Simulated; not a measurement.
# In7Eu2, PBE: a self-consistent calculation at fixed positions

Program: an electronic-structure code (development build), plane waves with its own PAW datasets. The cell is a crystal's, with a point defect. It was generated, and needn't be a real material.

## Input

Lengths are in Å, energies in eV and positions fractional. Keys for the starting density, mixing and convergence are left out.

```yaml
crystal:
  lattice:
    - [-0.052126, 4.99133, 0.137563]
    - [5.686613, -2.556634, -0.023257]
    - [-1.863379, 2.272654, -8.758671]
  atoms:
    - { symbol: In, position: [0.171523, 0.958456, 0.633544] }
    - { symbol: In, position: [0.781424, 0.04293, 0.350298] }
    - { symbol: In, position: [0.441454, 0.259388, 0.449119] }
    - { symbol: In, position: [0.520805, 0.656206, 0.577953] }
    - { symbol: In, position: [0.466613, 0.780226, 0.893676] }
    - { symbol: In, position: [0.582012, 0.212229, 0.106742] }
    - { symbol: Eu, position: [0.176128, 0.649283, 0.300001] }
    - { symbol: Eu, position: [0.84245, 0.339235, 0.694455] }
    - { symbol: In, position: [0.875386, 0.759177, 0.07216] }
kpoints:
  mp_grid: { grid: [4, 3, 2], shift: [0.5, 0.0, 0.0] }
magnetization:
  spin_polarized: false
scf:
  occupations: { method: fermi_dirac }
  lower_state_search: "off"
hamiltonian:
  pseudopotentials: { kind: paw }
  xc: pbe
basis:
  ecutwfc: 420
```

## Result

- Free energy: -56703.8959 eV per cell, -6300.4329 eV per atom (its zero depends on the PAW datasets)
- Energy extrapolated to zero smearing: -56702.9938 eV per cell
- Valence electrons: 125
- k-points at the start of the run: 12
- Spin: not polarised

Electrons near each atom are the smooth valence density's integral over a sphere (radii in Å: In 1.40, Eu 1.40). The spheres may overlap, only waves up to 11 Å⁻¹ are summed, and the values aren't ionic charges.

| Atom | Electrons |
|---|---|
| In 1 | 11.59 |
| In 2 | 11.70 |
| In 3 | 11.96 |
| In 4 | 11.77 |
| In 5 | 11.50 |
| In 6 | 11.43 |
| Eu 7 | 14.77 |
| Eu 8 | 14.75 |
| In 9 | 11.50 |

Long-wave Fourier components of the smooth valence density, as its integral over the cell times exp(-iG·r), in electrons:

| h k l | d, Å | Re | Im |
|---|---|---|---|
| 0 0 1 | 8.802 | -17.7 | -4.35 |
| 0 1 0 | 5.530 | 3.87 | 8.45 |
| 0 1 -1 | 5.208 | 0.72 | 15.2 |
| 1 0 0 | 4.500 | -11.1 | 7.75 |
| 1 -1 1 | 4.492 | -6.69 | 0.09 |
| 1 -1 0 | 4.411 | -16.0 | -3.64 |
| 0 0 2 | 4.401 | 0.23 | -11.1 |
| 0 1 1 | 4.290 | 2.89 | 8.54 |
| 1 0 1 | 4.216 | 0.42 | 8.06 |
| 0 1 -2 | 3.868 | 10.2 | 0.36 |
| 1 0 -1 | 3.826 | 1.40 | 12.0 |
| 1 -1 2 | 3.688 | -0.94 | -16.6 |
| 1 -1 -1 | 3.556 | -1.49 | -4.61 |
| 1 0 2 | 3.353 | -10.6 | -5.08 |

This state isn't known to be the ground state.
